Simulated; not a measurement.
# Pd3In3Pt3, a composed functional: a self-consistent calculation at fixed positions

Program: an electronic-structure code (development build), plane waves with its own PAW datasets. The cell is a known structure type with other elements put in, at an estimated volume. It was generated, and needn't be a real material.

## Input

Lengths are in Å, energies in eV and positions fractional. Keys for the starting density, mixing and convergence are left out.

```yaml
crystal:
  lattice:
    - [6.97638689, 0.0, 0.0]
    - [-3.48819394, 6.0417302, 0.0]
    - [0.0, 0.0, 3.66218416]
  atoms:
    - { symbol: Pd, position: [0.3333, 0.6667, 0.0] }
    - { symbol: Pd, position: [0.6667, 0.3333, 0.0] }
    - { symbol: Pd, position: [0.0, 0.0, 0.5] }
    - { symbol: In, position: [0.245, 0.0, 0.0] }
    - { symbol: In, position: [0.755, 0.755, 0.0] }
    - { symbol: In, position: [0.0, 0.245, 0.0] }
    - { symbol: Pt, position: [0.585, 0.0, 0.5] }
    - { symbol: Pt, position: [0.415, 0.415, 0.5] }
    - { symbol: Pt, position: [0.0, 0.585, 0.5] }
kpoints:
  mp_grid: { grid: [3, 3, 5], shift: [0.0, 0.0, 0.5] }
magnetization:
  spin_polarized: false
scf:
  occupations: { method: fermi_dirac }
  lower_state_search: "off"
hamiltonian:
  pseudopotentials: { kind: paw }
  xc: { exchange: { rpw86: 0.69, pbe: 0.31 }, correlation: lda }
basis:
  ecutwfc: 420
```

## Result

- Free energy: -76231.2255 eV per cell, -8470.1362 eV per atom (its zero depends on the PAW datasets)
- Energy extrapolated to zero smearing: -76231.1417 eV per cell
- Valence electrons: 147
- k-points at the start of the run: 12
- Spin: not polarised

Electrons near each atom are the smooth valence density's integral over a sphere (radii in Å: Pd 1.40, In 1.40, Pt 1.40). The spheres may overlap, only waves up to 11 Å⁻¹ are summed, and the values aren't ionic charges.

| Atom | Electrons |
|---|---|
| Pd 1 | 17.45 |
| Pd 2 | 17.45 |
| Pd 3 | 17.90 |
| In 4 | 11.75 |
| In 5 | 11.75 |
| In 6 | 11.75 |
| Pt 7 | 16.92 |
| Pt 8 | 16.92 |
| Pt 9 | 16.92 |

Long-wave Fourier components of the smooth valence density, as its integral over the cell times exp(-iG·r), in electrons:

| h k l | d, Å | Re | Im |
|---|---|---|---|
| 1 0 0 | 6.042 | 0.35 | 0.00 |
| 0 1 0 | 6.042 | 0.35 | 0.00 |
| 1 -1 0 | 6.042 | 0.33 | 0.00 |
| 0 0 1 | 3.662 | 1.47 | 0.00 |
| 1 1 0 | 3.488 | 15.7 | 6.95 |
| 2 -1 0 | 3.488 | 15.7 | -6.95 |
| 1 -2 0 | 3.488 | 15.7 | 6.95 |
| 0 1 1 | 3.132 | -7.66 | 0.00 |
| 0 1 -1 | 3.132 | -7.66 | 0.00 |
| 1 0 1 | 3.132 | -7.66 | 0.00 |
| 1 0 -1 | 3.132 | -7.66 | 0.00 |
| 1 -1 1 | 3.132 | -7.68 | 0.00 |
| 1 -1 -1 | 3.132 | -7.68 | 0.00 |
| 2 0 0 | 3.021 | 14.0 | 0.00 |

This state isn't known to be the ground state.
